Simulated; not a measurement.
# WGe2, r2SCAN: a self-consistent calculation at fixed positions

Program: an electronic-structure code (development build), plane waves with its own PAW datasets. The cell is a known structure type with other elements put in, then strained and with its atoms displaced. It was generated, and needn't be a real material.

## Input

Lengths are in Å, energies in eV and positions fractional. Keys for the starting density, mixing and convergence are left out.

```yaml
crystal:
  lattice:
    - [-0.003946, 3.422062, -0.037108]
    - [3.364489, -0.003946, 0.092144]
    - [1.567243, 1.754576, -4.176675]
  atoms:
    - { symbol: W, position: [0.952653, 0.001117, 0.021241] }
    - { symbol: Ge, position: [0.371768, 0.268912, 0.322916] }
    - { symbol: Ge, position: [0.69843, 0.719807, 0.612371] }
kpoints:
  mp_grid: { grid: [6, 6, 4], shift: [0.0, 0.5, 0.0] }
magnetization:
  spin_polarized: false
scf:
  occupations: { method: methfessel_paxton, width: 0.0893 }
  lower_state_search: "off"
hamiltonian:
  pseudopotentials: { kind: paw }
  xc: r2scan
basis:
  ecutwfc: 500
```

## Result

- Free energy: -19001.4474 eV per cell, -6333.8158 eV per atom (its zero depends on the PAW datasets)
- Energy extrapolated to zero smearing: -19001.4473 eV per cell
- Valence electrons: 42
- k-points at the start of the run: 72
- Spin: not polarised

Electrons near each atom are the smooth valence density's integral over a sphere (radii in Å: W 1.40, Ge 1.40). The spheres may overlap, only waves up to 11 Å⁻¹ are summed, and the values aren't ionic charges.

| Atom | Electrons |
|---|---|
| W 1 | 12.45 |
| Ge 2 | 13.41 |
| Ge 3 | 13.19 |

Long-wave Fourier components of the smooth valence density, as its integral over the cell times exp(-iG·r), in electrons:

| h k l | d, Å | Re | Im |
|---|---|---|---|
| 0 0 1 | 4.199 | -3.78 | -4.18 |
| 1 0 1 | 3.193 | 0.63 | 1.43 |
| 0 1 0 | 3.180 | 4.78 | -0.17 |
| 1 0 0 | 3.145 | -2.66 | 4.57 |
| 0 1 1 | 3.063 | -5.60 | -4.27 |
| 1 -1 0 | 2.399 | 20.1 | -2.29 |
| 1 1 1 | 2.396 | 21.7 | 1.15 |
| 0 1 -1 | 2.211 | 18.2 | -1.68 |
| 1 0 2 | 2.190 | 19.3 | 2.87 |
| 1 0 -1 | 2.144 | 17.8 | -4.44 |
| 1 -1 1 | 2.133 | -8.98 | 1.45 |
| 1 1 0 | 2.102 | -7.33 | 3.43 |
| 0 0 2 | 2.099 | 0.55 | -2.59 |
| 0 1 2 | 2.096 | 17.5 | 5.28 |

This state isn't known to be the ground state.
